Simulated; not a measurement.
# Nb5C5, PBE +U: a self-consistent calculation at fixed positions

Program: an electronic-structure code (development build), plane waves with its own PAW datasets. The cell is a slab in vacuum. It was generated, and needn't be a real material.

## Input

Lengths are in Å, energies in eV and positions fractional. Keys for the starting density, mixing and convergence are left out.

```yaml
crystal:
  lattice:
    - [3.320262, 0.0, 0.0]
    - [0.074549, 4.438024, 0.0]
    - [0.0, 0.0, 23.33799227]
  atoms:
    - { symbol: Nb, position: [0.771586, 0.260961, 0.36547802], spin: 1.0 }
    - { symbol: Nb, position: [0.224321, 0.717783, 0.43222811], spin: 1.0 }
    - { symbol: Nb, position: [0.83456, 0.201006, 0.50137715], spin: 1.0 }
    - { symbol: Nb, position: [0.319328, 0.707664, 0.56825501], spin: 1.0 }
    - { symbol: Nb, position: [0.817301, 0.21452, 0.63391376], spin: 1.0 }
    - { symbol: C, position: [0.759561, 0.734381, 0.36421299] }
    - { symbol: C, position: [0.265743, 0.219234, 0.42773964] }
    - { symbol: C, position: [0.79039, 0.709814, 0.49644083] }
    - { symbol: C, position: [0.271874, 0.192586, 0.56851321] }
    - { symbol: C, position: [0.814389, 0.680443, 0.63578701] }
kpoints:
  mp_grid: { grid: [5, 4, 1], shift: [0.5, 0.5, 0.0] }
magnetization:
  spin_polarized: true
scf:
  occupations: { method: fermi_dirac }
hamiltonian:
  pseudopotentials: { kind: paw }
  xc: pbe
  hubbard:
    projectors: all-electron-ortho-atomic
    sites: [{ species: Nb, l: d, u_eff: 2.73 }]
efield:
  axis: 3
  dipole_correction: true
  amplitude: 0.231
basis:
  ecutwfc: 420
```

## Result

- Free energy: -23998.9018 eV per cell, -2399.8902 eV per atom (its zero depends on the PAW datasets)
- Energy extrapolated to zero smearing: -23998.8296 eV per cell
- Valence electrons: 85
- k-points at the start of the run: 10
- Spin: collinear
- Total spin moment of the cell: about 2.1 μB

Electrons near each atom are the smooth valence density's integral over a sphere (radii in Å: Nb 1.40, C 1.06). The spheres may overlap, only waves up to 11 Å⁻¹ are summed, and the values aren't ionic charges. The spin moments are the program's own, from other spheres that don't overlap.

| Atom | Electrons | Spin moment, μB |
|---|---|---|
| Nb 1 | 11.44 | 0.51 |
| Nb 2 | 11.63 | 0.04 |
| Nb 3 | 11.58 | -0.01 |
| Nb 4 | 11.49 | 0.04 |
| Nb 5 | 11.42 | 0.44 |
| C 6 | 3.72 | -0.08 |
| C 7 | 3.94 | -0.09 |
| C 8 | 3.97 | 0.00 |
| C 9 | 3.99 | -0.06 |
| C 10 | 3.74 | -0.07 |

Long-wave Fourier components of the smooth valence density, as its integral over the cell times exp(-iG·r), in electrons:

| h k l | d, Å | Re | Im |
|---|---|---|---|
| 0 0 1 | 23.338 | -69.6 | -0.10 |
| 0 0 2 | 11.669 | 33.4 | 0.03 |
| 0 0 3 | 7.779 | 1.53 | 0.15 |
| 0 0 4 | 5.835 | -17.8 | -0.28 |
| 0 0 5 | 4.668 | 13.5 | 0.28 |
| 0 1 0 | 4.438 | -0.93 | -5.65 |
| 0 1 1 | 4.360 | 0.62 | 4.04 |
| 0 1 -1 | 4.360 | 0.44 | 1.73 |
| 0 1 2 | 4.148 | 0.20 | 1.43 |
| 0 1 -2 | 4.148 | 0.67 | 4.55 |
| 0 0 6 | 3.890 | 0.01 | -0.19 |
| 0 1 3 | 3.855 | -1.04 | -5.70 |
| 0 1 -3 | 3.855 | -1.93 | -7.70 |
| 0 1 4 | 3.532 | 1.57 | 4.35 |

This state isn't known to be the ground state.
